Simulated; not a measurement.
# La2Si4, PBE: a self-consistent calculation at fixed positions

Program: an electronic-structure code (development build), plane waves with its own PAW datasets. The cell is a known structure type with other elements put in, then strained and with its atoms displaced. It was generated, and needn't be a real material.

## Input

Lengths are in Å, energies in eV and positions fractional. Keys for the starting density, mixing and convergence are left out.

```yaml
crystal:
  lattice:
    - [-0.156641, 3.944279, 3.994004]
    - [3.759402, -0.040176, 3.877539]
    - [3.743516, 3.811928, -0.02429]
  atoms:
    - { symbol: La, position: [0.97658, 0.031219, 0.00981] }
    - { symbol: La, position: [0.232466, 0.241391, 0.247741] }
    - { symbol: Si, position: [0.647278, 0.625763, 0.584052] }
    - { symbol: Si, position: [0.113297, 0.667515, 0.6036] }
    - { symbol: Si, position: [0.606406, 0.609163, 0.156134] }
    - { symbol: Si, position: [0.627883, 0.109032, 0.617818] }
kpoints:
  mp_grid: { grid: [4, 4, 4], shift: [0.5, 0.5, 0.0] }
magnetization:
  spin_polarized: false
scf:
  occupations: { method: gaussian, width: 0.0243 }
  lower_state_search: "off"
hamiltonian:
  pseudopotentials: { kind: paw }
  xc: pbe
basis:
  ecutwfc: 420
```

## Result

- Free energy: -15045.2092 eV per cell, -2507.5349 eV per atom (its zero depends on the PAW datasets)
- Energy extrapolated to zero smearing: -15045.2084 eV per cell
- Valence electrons: 38
- k-points at the start of the run: 32
- Spin: not polarised

Electrons near each atom are the smooth valence density's integral over a sphere (radii in Å: La 1.40, Si 1.40). The spheres may overlap, only waves up to 11 Å⁻¹ are summed, and the values aren't ionic charges.

| Atom | Electrons |
|---|---|
| La 1 | 8.42 |
| La 2 | 8.41 |
| Si 3 | 3.35 |
| Si 4 | 3.32 |
| Si 5 | 3.36 |
| Si 6 | 3.33 |

Long-wave Fourier components of the smooth valence density, as its integral over the cell times exp(-iG·r), in electrons:

| h k l | d, Å | Re | Im |
|---|---|---|---|
| 1 0 0 | 4.650 | 4.53 | -2.33 |
| 0 1 0 | 4.470 | 4.23 | -4.45 |
| 0 0 1 | 4.443 | 2.57 | -4.97 |
| 1 1 1 | 4.404 | 2.17 | 2.64 |
| 1 1 0 | 3.945 | 0.44 | -1.26 |
| 1 0 1 | 3.894 | 0.06 | -0.26 |
| 0 1 1 | 3.825 | -0.06 | -1.87 |
| 2 1 1 | 2.803 | 6.76 | 1.39 |
| 1 0 -1 | 2.796 | 6.74 | 0.49 |
| 1 -1 0 | 2.791 | 6.68 | 1.04 |
| 0 1 -1 | 2.741 | 6.56 | -1.12 |
| 1 2 1 | 2.699 | 6.12 | -0.66 |
| 1 1 2 | 2.671 | 6.17 | 0.07 |
| 2 1 0 | 2.419 | 2.52 | 3.27 |

This state isn't known to be the ground state.
